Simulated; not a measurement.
# GeO2, r2SCAN: a self-consistent calculation at fixed positions

Program: an electronic-structure code (development build), plane waves with its own PAW datasets. The cell is a known structure type with other elements put in, at an estimated volume. It was generated, and needn't be a real material.

## Input

Lengths are in Å, energies in eV and positions fractional. Keys for the starting density, mixing and convergence are left out.

```yaml
crystal:
  lattice:
    - [1.399156, 2.423405, 0.0]
    - [-1.399156, 2.423405, 0.0]
    - [0.0, 0.0, 4.532858]
  atoms:
    - { symbol: Ge, position: [0.0, 0.0, 0.0] }
    - { symbol: O, position: [0.3333, 0.3334, 0.25] }
    - { symbol: O, position: [0.3334, 0.3333, 0.75] }
kpoints:
  mp_grid: { grid: [7, 7, 4], shift: [0.0, 0.0, 0.0] }
magnetization:
  spin_polarized: false
scf:
  occupations: { method: fermi_dirac }
  lower_state_search: "off"
hamiltonian:
  pseudopotentials: { kind: paw }
  xc: r2scan
basis:
  ecutwfc: 500
```

## Result

- Free energy: -5437.4556 eV per cell, -1812.4852 eV per atom (its zero depends on the PAW datasets)
- Energy extrapolated to zero smearing: -5437.4533 eV per cell
- Valence electrons: 26
- k-points at the start of the run: 60
- Spin: not polarised

Electrons near each atom are the smooth valence density's integral over a sphere (radii in Å: Ge 1.40, O 0.95). The spheres may overlap, only waves up to 11 Å⁻¹ are summed, and the values aren't ionic charges.

| Atom | Electrons |
|---|---|
| Ge 1 | 13.95 |
| O 2 | 5.73 |
| O 3 | 5.73 |

Long-wave Fourier components of the smooth valence density, as the integral over the cell of the density times exp(-iG·r), in electrons:

| h k l | d, Å | Re | Im |
|---|---|---|---|
| 0 0 1 | 4.533 | 11.3 | 0.00 |
| 0 1 0 | 2.423 | 4.59 | -6.61 |
| 1 0 0 | 2.423 | 4.59 | -6.61 |
| 1 1 0 | 2.423 | 4.59 | 6.61 |
| 0 0 2 | 2.266 | 1.04 | 0.00 |
| 0 1 1 | 2.137 | 7.70 | -0.07 |
| 0 1 -1 | 2.137 | 7.69 | -0.07 |
| 1 0 1 | 2.137 | 7.69 | -0.07 |
| 1 0 -1 | 2.137 | 7.70 | -0.07 |
| 1 1 1 | 2.137 | 7.69 | 0.07 |
| 1 1 -1 | 2.137 | 7.69 | 0.07 |
| 0 1 2 | 1.655 | 8.49 | 3.79 |
| 0 1 -2 | 1.655 | 8.49 | 3.79 |
| 1 0 2 | 1.655 | 8.49 | 3.79 |

This state isn't known to be the ground state.
